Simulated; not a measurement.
# Ba2MnSe2O6, a composed functional: a self-consistent calculation at fixed positions

Program: an electronic-structure code (development build), plane waves with its own PAW datasets. The cell is a known structure type with other elements put in, at an estimated volume. It was generated, and needn't be a real material.

## Input

Lengths are in Å, energies in eV and positions fractional. Keys for the starting density, mixing and convergence are left out.

```yaml
crystal:
  lattice:
    - [2.850725, 4.937597, 0.0]
    - [-2.850725, 4.937597, 0.0]
    - [0.0, -3.291731, 6.31813]
  atoms:
    - { symbol: Ba, position: [0.19504, 0.19504, 0.58512] }
    - { symbol: Ba, position: [0.80496, 0.80496, 0.41488] }
    - { symbol: Mn, position: [0.0, 0.0, 0.0] }
    - { symbol: Se, position: [0.62803, 0.62803, 0.88409] }
    - { symbol: Se, position: [0.37197, 0.37197, 0.11591] }
    - { symbol: O, position: [0.74849, 0.27419, 0.77117] }
    - { symbol: O, position: [0.74849, 0.74849, 0.77117] }
    - { symbol: O, position: [0.27419, 0.74849, 0.77117] }
    - { symbol: O, position: [0.25151, 0.72581, 0.22883] }
    - { symbol: O, position: [0.72581, 0.25151, 0.22883] }
    - { symbol: O, position: [0.25151, 0.25151, 0.22883] }
kpoints:
  mp_grid: { grid: [4, 4, 3], shift: [0.0, 0.0, 0.0] }
magnetization:
  spin_polarized: false
scf:
  occupations: { method: cold, width: 0.0149 }
  lower_state_search: "off"
hamiltonian:
  pseudopotentials: { kind: paw }
  xc: { exchange: { rpbe: 0.83, rpw86: 0.17 }, correlation: lda }
basis:
  ecutwfc: 420
```

## Result

- Free energy: -30494.8974 eV per cell, -2772.2634 eV per atom (its zero depends on the PAW datasets)
- Energy extrapolated to zero smearing: -30494.8972 eV per cell
- Valence electrons: 103
- k-points at the start of the run: 17
- Spin: not polarised

Electrons near each atom are the smooth valence density's integral over a sphere (radii in Å: Ba 1.40, Mn 1.40, Se 1.40, O 0.95). The spheres may overlap, only waves up to 11 Å⁻¹ are summed, and the values aren't ionic charges.

| Atom | Electrons |
|---|---|
| Ba 1 | 7.42 |
| Ba 2 | 7.42 |
| Mn 3 | 14.22 |
| Se 4 | 16.74 |
| Se 5 | 16.74 |
| O 6 | 5.78 |
| O 7 | 5.78 |
| O 8 | 5.78 |
| O 9 | 5.78 |
| O 10 | 5.78 |
| O 11 | 5.78 |

Long-wave Fourier components of the smooth valence density, as its integral over the cell times exp(-iG·r), in electrons:

| h k l | d, Å | Re | Im |
|---|---|---|---|
| 0 0 1 | 6.318 | 26.7 | 0.00 |
| 0 1 0 | 4.778 | -3.17 | 0.00 |
| 1 0 0 | 4.778 | -3.17 | 0.00 |
| 1 1 -1 | 4.778 | -3.17 | 0.00 |
| 0 1 -1 | 4.379 | 13.0 | 0.00 |
| 1 0 -1 | 4.379 | 13.0 | 0.00 |
| 1 1 0 | 4.379 | 13.0 | 0.00 |
| 0 1 1 | 3.419 | -19.9 | 0.00 |
| 1 0 1 | 3.419 | -19.9 | 0.00 |
| 1 1 -2 | 3.419 | -19.9 | 0.00 |
| 0 0 2 | 3.159 | -9.75 | 0.00 |
| 0 1 -2 | 3.007 | 34.5 | 0.00 |
| 1 0 -2 | 3.007 | 34.5 | 0.00 |
| 1 1 1 | 3.007 | 34.5 | 0.00 |

This state isn't known to be the ground state.
